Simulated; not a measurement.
# Pt2Si, r2SCAN: a self-consistent calculation at fixed positions

Program: an electronic-structure code (development build), plane waves with its own PAW datasets. The cell is strained, with displaced atoms. It was generated, and needn't be a real material.

## Input

Lengths are in Å, energies in eV and positions fractional. Keys for the starting density, mixing and convergence are left out.

```yaml
crystal:
  lattice:
    - [0.005164, 3.828931, 0.050036]
    - [4.215157, 0.005164, 0.022682]
    - [2.093031, 1.879261, -3.061386]
  atoms:
    - { symbol: Pt, position: [0.776459, 0.292371, 0.514922] }
    - { symbol: Pt, position: [0.292207, 0.770771, 0.448107] }
    - { symbol: Si, position: [0.991925, 0.971756, 0.024663] }
kpoints:
  mp_grid: { grid: [6, 5, 6], shift: [0.0, 0.5, 0.5] }
magnetization:
  spin_polarized: false
scf:
  occupations: { method: fermi_dirac }
  lower_state_search: "off"
hamiltonian:
  pseudopotentials: { kind: paw }
  xc: r2scan
basis:
  ecutwfc: 500
```

## Result

- Free energy: -25714.2109 eV per cell, -8571.4036 eV per atom (its zero depends on the PAW datasets)
- Energy extrapolated to zero smearing: -25714.2004 eV per cell
- Valence electrons: 40
- k-points at the start of the run: 90
- Spin: not polarised

Electrons near each atom are the smooth valence density's integral over a sphere (radii in Å: Pt 1.40, Si 1.40). The spheres may overlap, only waves up to 11 Å⁻¹ are summed, and the values aren't ionic charges.

| Atom | Electrons |
|---|---|
| Pt 1 | 17.16 |
| Pt 2 | 17.20 |
| Si 3 | 4.02 |

Long-wave Fourier components of the smooth valence density, as the integral over the cell of the density times exp(-iG·r), in electrons:

| h k l | d, Å | Re | Im |
|---|---|---|---|
| 0 1 0 | 3.502 | -0.19 | 0.59 |
| 0 1 1 | 3.467 | 8.18 | -0.53 |
| 1 0 0 | 3.294 | 0.12 | 0.33 |
| 1 0 1 | 3.220 | -2.53 | 0.24 |
| 0 0 1 | 3.097 | -20.6 | -2.77 |
| 1 1 1 | 2.837 | -18.3 | 6.01 |
| 1 -1 0 | 2.830 | -19.5 | 0.24 |
| 1 1 0 | 2.120 | 12.9 | -5.62 |
| 0 2 1 | 2.107 | 12.7 | -3.60 |
| 1 -1 -1 | 2.101 | 13.1 | -1.75 |
| 1 -1 1 | 2.078 | 13.5 | 1.32 |
| 1 1 2 | 2.065 | 12.0 | -2.19 |
| 2 0 1 | 1.914 | 11.1 | -3.63 |
| 0 1 -1 | 1.862 | -1.76 | 0.53 |

This state isn't known to be the ground state.
